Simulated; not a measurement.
# Si4Ta4Ir4, r2SCAN: a self-consistent calculation at fixed positions

Program: an electronic-structure code (development build), plane waves with its own PAW datasets. The cell is a slab in vacuum. It was generated, and needn't be a real material.

## Input

Lengths are in Å, energies in eV and positions fractional. Keys for the starting density, mixing and convergence are left out.

```yaml
crystal:
  lattice:
    - [6.291663, 0.0, 0.0]
    - [0.104867, 3.828124, 0.0]
    - [0.0, 0.0, 23.34742974]
  atoms:
    - { symbol: Si, position: [0.750094, 0.229808, 0.62612068] }
    - { symbol: Si, position: [0.730216, 0.64194, 0.47698657] }
    - { symbol: Si, position: [0.231021, 0.203512, 0.53945202] }
    - { symbol: Si, position: [0.284233, 0.708821, 0.38633479] }
    - { symbol: Ta, position: [0.951607, 0.211068, 0.39545497] }
    - { symbol: Ta, position: [0.524032, 0.711531, 0.55544775] }
    - { symbol: Ta, position: [0.455852, 0.199204, 0.4416809] }
    - { symbol: Ta, position: [0.998056, 0.765, 0.61333033] }
    - { symbol: Ir, position: [0.338488, 0.143127, 0.63593423] }
    - { symbol: Ir, position: [0.171854, 0.722408, 0.47272172] }
    - { symbol: Ir, position: [0.89305, 0.202404, 0.52965871] }
    - { symbol: Ir, position: [0.647025, 0.781249, 0.36406577] }
kpoints:
  mp_grid: { grid: [3, 5, 1], shift: [0.5, 0.5, 0.0] }
magnetization:
  spin_polarized: false
scf:
  occupations: { method: gaussian, width: 0.0129 }
  lower_state_search: "off"
hamiltonian:
  pseudopotentials: { kind: paw }
  xc: r2scan
efield:
  axis: 3
  dipole_correction: true
  amplitude: 0.086
basis:
  ecutwfc: 500
```

## Result

- Free energy: -90125.2435 eV per cell, -7510.4370 eV per atom (its zero depends on the PAW datasets)
- Energy extrapolated to zero smearing: -90125.2428 eV per cell
- Valence electrons: 136
- k-points at the start of the run: 8
- Spin: not polarised

Electrons near each atom are the smooth valence density's integral over a sphere (radii in Å: Si 1.40, Ta 1.40, Ir 1.40). The spheres may overlap, only waves up to 11 Å⁻¹ are summed, and the values aren't ionic charges.

| Atom | Electrons |
|---|---|
| Si 1 | 3.73 |
| Si 2 | 4.07 |
| Si 3 | 4.49 |
| Si 4 | 4.18 |
| Ta 5 | 10.88 |
| Ta 6 | 11.27 |
| Ta 7 | 11.32 |
| Ta 8 | 11.16 |
| Ir 9 | 15.97 |
| Ir 10 | 16.47 |
| Ir 11 | 16.52 |
| Ir 12 | 15.96 |

Long-wave Fourier components of the smooth valence density, as its integral over the cell times exp(-iG·r), in electrons:

| h k l | d, Å | Re | Im |
|---|---|---|---|
| 0 0 1 | 23.347 | -113 | 1.17 |
| 0 0 2 | 11.674 | 56.9 | -1.15 |
| 0 0 3 | 7.782 | -2.37 | -0.15 |
| 1 0 0 | 6.289 | 1.11 | -2.56 |
| 1 0 1 | 6.073 | 8.53 | 6.19 |
| 1 0 -1 | 6.073 | -15.1 | -0.27 |
| 0 0 4 | 5.837 | -24.1 | 1.61 |
| 1 0 2 | 5.537 | -4.86 | -8.39 |
| 1 0 -2 | 5.537 | 20.2 | 0.75 |
| 1 0 3 | 4.892 | -10.2 | 8.02 |
| 1 0 -3 | 4.892 | -9.81 | 0.86 |
| 0 0 5 | 4.670 | 18.3 | -1.86 |
| 1 0 4 | 4.278 | 26.5 | -5.73 |
| 1 0 -4 | 4.278 | -10.4 | -2.82 |

This state isn't known to be the ground state.
